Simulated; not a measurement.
# Ge3Sn4, LDA: a self-consistent calculation at fixed positions

Program: an electronic-structure code (development build), plane waves with its own PAW datasets. The cell is a known structure type with other elements put in, at an estimated volume. It was generated, and needn't be a real material.

## Input

Lengths are in Å, energies in eV and positions fractional. Keys for the starting density, mixing and convergence are left out.

```yaml
crystal:
  lattice:
    - [0.672829, -3.973795, 0.0]
    - [0.0, 2.043853, -3.473674]
    - [12.071206, 0.0, 0.0]
  atoms:
    - { symbol: Ge, position: [0.0, 0.0, 0.0] }
    - { symbol: Sn, position: [0.7142, 0.8571, 0.4287] }
    - { symbol: Sn, position: [0.2858, 0.1429, 0.5713] }
    - { symbol: Sn, position: [0.4286, 0.7143, 0.8571] }
    - { symbol: Sn, position: [0.5714, 0.2857, 0.1429] }
    - { symbol: Ge, position: [0.1428, 0.5714, 0.2858] }
    - { symbol: Ge, position: [0.8572, 0.4286, 0.7142] }
kpoints:
  mp_grid: { grid: [5, 5, 2], shift: [0.0, 0.0, 0.5] }
magnetization:
  spin_polarized: false
scf:
  occupations: { method: fermi_dirac, width: 0.0189 }
  lower_state_search: "off"
hamiltonian:
  pseudopotentials: { kind: paw }
  xc: lda
basis:
  ecutwfc: 420
```

## Result

- Free energy: -36164.3096 eV per cell, -5166.3299 eV per atom (its zero depends on the PAW datasets)
- Energy extrapolated to zero smearing: -36164.3081 eV per cell
- Valence electrons: 98
- k-points at the start of the run: 15
- Spin: not polarised

Electrons near each atom are the smooth valence density's integral over a sphere (radii in Å: Ge 1.40, Sn 1.40). The spheres may overlap, only waves up to 11 Å⁻¹ are summed, and the values aren't ionic charges.

| Atom | Electrons |
|---|---|
| Ge 1 | 12.79 |
| Sn 2 | 12.29 |
| Sn 3 | 12.29 |
| Sn 4 | 12.18 |
| Sn 5 | 12.18 |
| Ge 6 | 12.80 |
| Ge 7 | 12.80 |

Long-wave Fourier components of the smooth valence density, as its integral over the cell times exp(-iG·r), in electrons:

| h k l | d, Å | Re | Im |
|---|---|---|---|
| 0 0 1 | 11.845 | 0.07 | 0.00 |
| 0 0 2 | 5.922 | -0.46 | 0.00 |
| 0 0 3 | 3.948 | 2.48 | 0.00 |
| 0 1 0 | 3.474 | -1.04 | 0.00 |
| 1 -1 0 | 3.474 | -1.04 | 0.00 |
| 1 0 1 | 3.474 | -1.04 | 0.00 |
| 0 1 1 | 3.425 | 2.97 | 0.00 |
| 1 -1 1 | 3.425 | 2.97 | 0.00 |
| 1 0 0 | 3.425 | 2.97 | 0.00 |
| 0 1 -1 | 3.249 | 0.79 | 0.00 |
| 1 -1 -1 | 3.249 | 0.79 | 0.00 |
| 1 0 2 | 3.249 | 0.79 | 0.00 |
| 0 1 2 | 3.133 | 3.30 | 0.00 |
| 1 -1 2 | 3.133 | 3.30 | 0.00 |

This state isn't known to be the ground state.
